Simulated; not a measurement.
# Sr2Co2Cl4, r2SCAN with spin-orbit coupling: a self-consistent calculation at fixed positions

Program: an electronic-structure code (development build), plane waves with its own PAW datasets. The cell is a known structure type with other elements put in, then strained and with its atoms displaced. It was generated, and needn't be a real material.

## Input

Lengths are in Å, energies in eV and positions fractional. Keys for the starting density, mixing and convergence are left out.

```yaml
crystal:
  lattice:
    - [4.669293, -0.014341, -0.001666]
    - [-0.014341, 4.682719, 0.011662]
    - [-0.003262, 0.022828, 9.161099]
  atoms:
    - { symbol: Sr, position: [0.234949, 0.269747, 0.691737] }
    - { symbol: Sr, position: [0.738831, 0.784984, 0.322216] }
    - { symbol: Co, position: [0.258935, 0.250984, 0.088931], spin: 3, spin_axis: [-0.7064, -0.68344, -0.18415] }
    - { symbol: Co, position: [0.723978, 0.746966, 0.897225], spin: 3, spin_axis: [-0.7064, -0.68344, -0.18415] }
    - { symbol: Cl, position: [0.229589, 0.232248, 0.341742] }
    - { symbol: Cl, position: [0.749265, 0.758709, 0.649566] }
    - { symbol: Cl, position: [0.720433, 0.224375, 0.987533] }
    - { symbol: Cl, position: [0.23721, 0.770044, 0.003317] }
kpoints:
  mp_grid: { grid: [4, 4, 2], shift: [0.5, 0.0, 0.5] }
magnetization:
  noncollinear: true
  spin_orbit: true
scf:
  occupations: { method: fermi_dirac, width: 0.0294 }
hamiltonian:
  pseudopotentials: { kind: paw_fr }
  xc: r2scan
basis:
  ecutwfc: 500
```

## Result

- Free energy: -21701.9638 eV per cell, -2712.7455 eV per atom (its zero depends on the PAW datasets)
- Energy extrapolated to zero smearing: -21701.9572 eV per cell
- Valence electrons: 82
- k-points at the start of the run: 32
- Spin: spinor wavefunctions
- Total spin moment of the cell: about (-2.1, -2.0, -0.6) μB

Electrons near each atom are the smooth valence density's integral over a sphere (radii in Å: Sr 1.40, Co 1.39, Cl 1.28). The spheres may overlap, only waves up to 11 Å⁻¹ are summed, and the values aren't ionic charges. The spin moments are the program's own, under a smooth weight round each atom that overlaps its neighbours', so an atom can show some of a neighbour's spin and they needn't add up to the total.

| Atom | Electrons | Spin moment (x, y, z), μB |
|---|---|---|
| Sr 1 | 7.94 | 0.03, 0.03, 0.01 |
| Sr 2 | 7.92 | 0.02, 0.02, 0.01 |
| Co 3 | 16.43 | -1.08, -1.04, -0.28 |
| Co 4 | 16.41 | -1.12, -1.08, -0.29 |
| Cl 5 | 6.26 | 0.00, 0.00, 0.00 |
| Cl 6 | 6.28 | -0.01, -0.01, 0.00 |
| Cl 7 | 6.32 | -0.05, -0.05, -0.01 |
| Cl 8 | 6.31 | -0.05, -0.05, -0.01 |

Long-wave Fourier components of the smooth valence density, as its integral over the cell times exp(-iG·r), in electrons:

| h k l | d, Å | Re | Im |
|---|---|---|---|
| 0 0 1 | 9.161 | 25.6 | 1.65 |
| 0 1 0 | 4.683 | 2.67 | -0.11 |
| 1 0 0 | 4.669 | -3.01 | -0.23 |
| 0 0 2 | 4.580 | 8.18 | 2.13 |
| 0 1 1 | 4.178 | -12.4 | -3.67 |
| 1 0 -1 | 4.161 | 9.94 | -1.04 |
| 0 1 -1 | 4.161 | 13.0 | 0.89 |
| 1 0 1 | 4.159 | -16.8 | -2.36 |
| 1 -1 0 | 3.317 | 36.3 | 3.19 |
| 1 1 0 | 3.296 | -36.4 | -0.23 |
| 0 1 2 | 3.283 | -23.1 | 0.42 |
| 1 0 -2 | 3.271 | 23.4 | 0.36 |
| 1 0 2 | 3.269 | -26.7 | -2.89 |
| 0 1 -2 | 3.266 | 24.1 | -2.41 |

This state isn't known to be the ground state.
